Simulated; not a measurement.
# Hf4Si4Pd4, PBE: a self-consistent calculation at fixed positions

Program: an electronic-structure code (development build), plane waves with its own PAW datasets. The cell is strained, with displaced atoms. It was generated, and needn't be a real material.

## Input

Lengths are in Å, energies in eV and positions fractional. Keys for the starting density, mixing and convergence are left out.

```yaml
crystal:
  lattice:
    - [6.442307, 0.031508, -0.021714]
    - [0.018579, 3.770416, -0.000134]
    - [-0.025002, -0.000262, 7.40497]
  atoms:
    - { symbol: Hf, position: [0.009483, 0.206775, 0.162842] }
    - { symbol: Hf, position: [0.487508, 0.741809, 0.689803] }
    - { symbol: Hf, position: [0.517713, 0.253358, 0.322481] }
    - { symbol: Hf, position: [0.979649, 0.770987, 0.815037] }
    - { symbol: Si, position: [0.762759, 0.273616, 0.640337] }
    - { symbol: Si, position: [0.751824, 0.752553, 0.127541] }
    - { symbol: Si, position: [0.260969, 0.214656, 0.89438] }
    - { symbol: Si, position: [0.236763, 0.678308, 0.372346] }
    - { symbol: Pd, position: [0.134297, 0.288331, 0.552744] }
    - { symbol: Pd, position: [0.345788, 0.738483, 0.071687] }
    - { symbol: Pd, position: [0.634074, 0.244034, 0.931299] }
    - { symbol: Pd, position: [0.869421, 0.709242, 0.437292] }
kpoints:
  mp_grid: { grid: [3, 5, 3], shift: [0.5, 0.5, 0.5] }
magnetization:
  spin_polarized: false
scf:
  occupations: { method: fermi_dirac }
  lower_state_search: "off"
hamiltonian:
  pseudopotentials: { kind: paw }
  xc: pbe
basis:
  ecutwfc: 420
```

## Result

- Free energy: -93328.0034 eV per cell, -7777.3336 eV per atom (its zero depends on the PAW datasets)
- Energy extrapolated to zero smearing: -93327.9617 eV per cell
- Valence electrons: 192
- k-points at the start of the run: 23
- Spin: not polarised

Electrons near each atom are the smooth valence density's integral over a sphere (radii in Å: Hf 1.40, Si 1.40, Pd 1.40). The spheres may overlap, only waves up to 11 Å⁻¹ are summed, and the values aren't ionic charges.

| Atom | Electrons |
|---|---|
| Hf 1 | 24.29 |
| Hf 2 | 24.13 |
| Hf 3 | 24.12 |
| Hf 4 | 24.21 |
| Si 5 | 4.17 |
| Si 6 | 4.03 |
| Si 7 | 4.12 |
| Si 8 | 4.40 |
| Pd 9 | 17.87 |
| Pd 10 | 17.84 |
| Pd 11 | 17.83 |
| Pd 12 | 17.82 |

Long-wave Fourier components of the smooth valence density, as the integral over the cell of the density times exp(-iG·r), in electrons:

| h k l | d, Å | Re | Im |
|---|---|---|---|
| 0 0 1 | 7.405 | 2.10 | 0.87 |
| 1 0 0 | 6.442 | 2.21 | 0.84 |
| 1 0 -1 | 4.877 | 4.11 | 0.20 |
| 1 0 1 | 4.844 | -0.92 | -1.36 |
| 0 1 0 | 3.770 | -1.29 | 0.32 |
| 0 0 2 | 3.702 | -11.7 | -0.20 |
| 0 1 -1 | 3.360 | 53.3 | 0.63 |
| 0 1 1 | 3.360 | -32.3 | -1.81 |
| 1 1 0 | 3.268 | 6.31 | 3.07 |
| 1 -1 0 | 3.240 | 3.05 | -0.70 |
| 2 0 0 | 3.221 | 57.9 | 0.81 |
| 1 0 -2 | 3.219 | 33.0 | 1.64 |
| 1 0 2 | 3.201 | -20.4 | -7.91 |
| 1 1 -1 | 2.994 | 33.2 | 1.59 |

This state isn't known to be the ground state.
